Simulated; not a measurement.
# ScRh3Ga, a composed functional: a self-consistent calculation at fixed positions

Program: an electronic-structure code (development build), plane waves with its own PAW datasets. The cell is a known structure type with other elements put in, then strained and with its atoms displaced. It was generated, and needn't be a real material.

## Input

Lengths are in Å, energies in eV and positions fractional. Keys for the starting density, mixing and convergence are left out.

```yaml
crystal:
  lattice:
    - [4.485109, -0.023969, 0.028823]
    - [-0.023969, 4.448546, 0.018462]
    - [0.028823, 0.018462, 4.363334]
  atoms:
    - { symbol: Sc, position: [0.998008, 0.972419, 0.012076] }
    - { symbol: Rh, position: [0.989971, 0.505869, 0.517234] }
    - { symbol: Rh, position: [0.534181, 0.004689, 0.480726] }
    - { symbol: Rh, position: [0.49, 0.528112, 0.022656] }
    - { symbol: Ga, position: [0.490031, 0.500762, 0.50752] }
kpoints:
  mp_grid: { grid: [3, 3, 3], shift: [0, 0, 0] }
magnetization:
  spin_polarized: false
scf:
  occupations: { method: gaussian, width: 0.1456 }
hamiltonian:
  pseudopotentials: { kind: paw }
  xc:
    exchange: pbe
    correlation: pbe
    exx: { coeff: 0.101, omega: 0.304 }
basis:
  ecutwfc: 420
```

## Result

The hybrid ran on the mesh above. Its free energy and density were then corrected to a 4×4×4 mesh, by adding the change that a PBE run showed between the two meshes.

- Free energy: -25129.9230 eV per cell, -5025.9846 eV per atom (its zero depends on the PAW datasets)
- Valence electrons: 75
- k-points at the start of the run: 14
- Spin: not polarised

Electrons near each atom are the smooth valence density's integral over a sphere (radii in Å: Sc 1.40, Rh 1.40, Ga 1.40). The spheres may overlap, only waves up to 11 Å⁻¹ are summed, and the values aren't ionic charges.

| Atom | Electrons |
|---|---|
| Sc 1 | 9.22 |
| Rh 2 | 16.35 |
| Rh 3 | 16.36 |
| Rh 4 | 16.45 |
| Ga 5 | 13.84 |

Long-wave Fourier components of the smooth valence density, as its integral over the cell times exp(-iG·r), in electrons:

| h k l | d, Å | Re | Im |
|---|---|---|---|
| 1 0 0 | 4.485 | -16.0 | 2.36 |
| 0 1 0 | 4.448 | -16.2 | 3.99 |
| 0 0 1 | 4.363 | -16.2 | -2.22 |
| 1 -1 0 | 3.175 | 4.42 | 3.19 |
| 1 0 1 | 3.148 | 4.56 | 0.10 |
| 1 1 0 | 3.141 | 4.72 | 2.91 |
| 0 1 1 | 3.128 | 5.02 | 1.03 |
| 1 0 -1 | 3.107 | 4.25 | -6.20 |
| 0 1 -1 | 3.102 | 4.45 | 4.80 |
| 1 -1 1 | 2.571 | 24.6 | -1.22 |
| 1 1 1 | 2.568 | 24.3 | -3.73 |
| 1 -1 -1 | 2.563 | 23.4 | 1.18 |
| 1 1 -1 | 2.531 | 23.5 | -1.23 |
| 2 0 0 | 2.242 | 34.9 | -0.23 |

This state isn't known to be the ground state.
